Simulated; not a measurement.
# F6NaNbCs2, a composed functional: a self-consistent calculation at fixed positions

Program: an electronic-structure code (development build), plane waves with its own PAW datasets. The cell is a known structure type with other elements put in, then strained and with its atoms displaced. It was generated, and needn't be a real material.

## Input

Lengths are in Å, energies in eV and positions fractional. Keys for the starting density, mixing and convergence are left out.

```yaml
crystal:
  lattice:
    - [0.018097, 4.252806, 4.186424]
    - [4.176786, 0.076452, 4.128069]
    - [4.279433, 4.297099, -0.026195]
  atoms:
    - { symbol: F, position: [0.783656, 0.225981, 0.212515] }
    - { symbol: F, position: [0.226263, 0.817125, 0.207967] }
    - { symbol: F, position: [0.219656, 0.745571, 0.779787] }
    - { symbol: F, position: [0.747833, 0.267676, 0.73389] }
    - { symbol: F, position: [0.258063, 0.21845, 0.731038] }
    - { symbol: F, position: [0.735653, 0.77874, 0.254861] }
    - { symbol: Na, position: [0.500978, 0.50726, 0.500088] }
    - { symbol: Nb, position: [0.999333, 0.035307, 0.995503] }
    - { symbol: Cs, position: [0.206859, 0.288401, 0.202101] }
    - { symbol: Cs, position: [0.774045, 0.738378, 0.727046] }
kpoints:
  mp_grid: { grid: [4, 4, 4], shift: [0.5, 0.5, 0.5] }
magnetization:
  spin_polarized: false
scf:
  occupations: { method: fermi_dirac, width: 0.0646 }
  lower_state_search: "off"
hamiltonian:
  pseudopotentials: { kind: paw }
  xc: { exchange: { pbe: 0.46, slater: 0.54 }, correlation: pbe }
basis:
  ecutwfc: 420
```

## Result

- Free energy: -21812.5422 eV per cell, -2181.2542 eV per atom (its zero depends on the PAW datasets)
- Energy extrapolated to zero smearing: -21812.4561 eV per cell
- Valence electrons: 82
- k-points at the start of the run: 32
- Spin: not polarised

Electrons near each atom are the smooth valence density's integral over a sphere (radii in Å: F 0.96, Na 1.40, Nb 1.40, Cs 1.40). The spheres may overlap, only waves up to 11 Å⁻¹ are summed, and the values aren't ionic charges.

| Atom | Electrons |
|---|---|
| F 1 | 6.88 |
| F 2 | 6.79 |
| F 3 | 6.71 |
| F 4 | 6.71 |
| F 5 | 6.78 |
| F 6 | 6.70 |
| Na 7 | 8.69 |
| Nb 8 | 12.75 |
| Cs 9 | 6.77 |
| Cs 10 | 6.74 |

Long-wave Fourier components of the smooth valence density, as its integral over the cell times exp(-iG·r), in electrons:

| h k l | d, Å | Re | Im |
|---|---|---|---|
| 0 0 1 | 4.925 | 5.68 | 0.80 |
| 1 1 1 | 4.884 | 3.64 | -1.21 |
| 1 0 0 | 4.858 | 6.93 | 0.28 |
| 0 1 0 | 4.768 | 5.03 | -1.96 |
| 1 0 1 | 4.235 | 20.2 | -4.72 |
| 0 1 1 | 4.217 | 19.0 | -5.25 |
| 1 1 0 | 4.170 | 18.3 | -3.75 |
| 1 1 2 | 3.032 | 8.23 | -1.15 |
| 1 0 -1 | 2.996 | 9.50 | -1.66 |
| 2 1 1 | 2.983 | 7.74 | -1.12 |
| 0 1 -1 | 2.959 | 8.80 | 2.06 |
| 1 -1 0 | 2.946 | 8.51 | 0.09 |
| 1 2 1 | 2.935 | 7.96 | -8.37 |
| 0 1 2 | 2.574 | -8.28 | -1.68 |

This state isn't known to be the ground state.
